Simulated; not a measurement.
# Au, PBE: a self-consistent calculation at fixed positions

Program: an electronic-structure code (development build), plane waves with its own PAW datasets. The system is an isolated atom, molecule or cluster in a periodic box.

## Input

Lengths are in Å, energies in eV and positions fractional. Keys for the starting density, mixing and convergence are left out.

```yaml
crystal:
  lattice:
    - [5.444124, 0.0, 0.0]
    - [0.0, 6.351491, 0.0]
    - [0.0, 0.0, 6.654819]
  atoms:
    - { symbol: Au, position: [0.193936, 0.937112, 0.25018] }
kpoints:
  mp_grid: { grid: [1, 1, 1], shift: [0.0, 0.0, 0.0] }
magnetization:
  spin_polarized: false
scf:
  occupations: { method: fermi_dirac }
  lower_state_search: "off"
hamiltonian:
  pseudopotentials: { kind: paw }
  xc: pbe
basis:
  ecutwfc: 420
```

## Result

- Free energy: -13146.4702 eV per cell, -13146.4702 eV per atom (its zero depends on the PAW datasets)
- Energy extrapolated to zero smearing: -13146.4007 eV per cell
- Valence electrons: 19
- k-points at the start of the run: 1
- Spin: not polarised

Electrons near each atom are the smooth valence density's integral over a sphere (radii in Å: Au 1.40). The spheres may overlap, only waves up to 11 Å⁻¹ are summed, and the values aren't ionic charges.

| Atom | Electrons |
|---|---|
| Au 1 | 17.52 |

Long-wave Fourier components of the smooth valence density, as its integral over the cell times exp(-iG·r), in electrons:

| h k l | d, Å | Re | Im |
|---|---|---|---|
| 0 0 1 | 6.655 | -0.02 | -17.1 |
| 0 1 0 | 6.351 | 15.6 | 6.49 |
| 1 0 0 | 5.444 | 5.58 | -15.2 |
| 0 1 1 | 4.595 | 5.86 | -14.1 |
| 0 1 -1 | 4.595 | -5.89 | 14.1 |
| 1 0 1 | 4.214 | -13.8 | -5.05 |
| 1 0 -1 | 4.214 | 13.8 | 5.08 |
| 1 1 0 | 4.133 | 9.88 | -10.7 |
| 1 -1 0 | 4.133 | -0.62 | -14.5 |
| 1 1 1 | 3.511 | -9.73 | -9.00 |
| 1 1 -1 | 3.511 | 9.71 | 9.02 |
| 1 -1 1 | 3.511 | -13.2 | 0.58 |
| 1 -1 -1 | 3.511 | 13.2 | -0.55 |
| 0 0 2 | 3.327 | -12.8 | 0.03 |

This state isn't known to be the ground state.
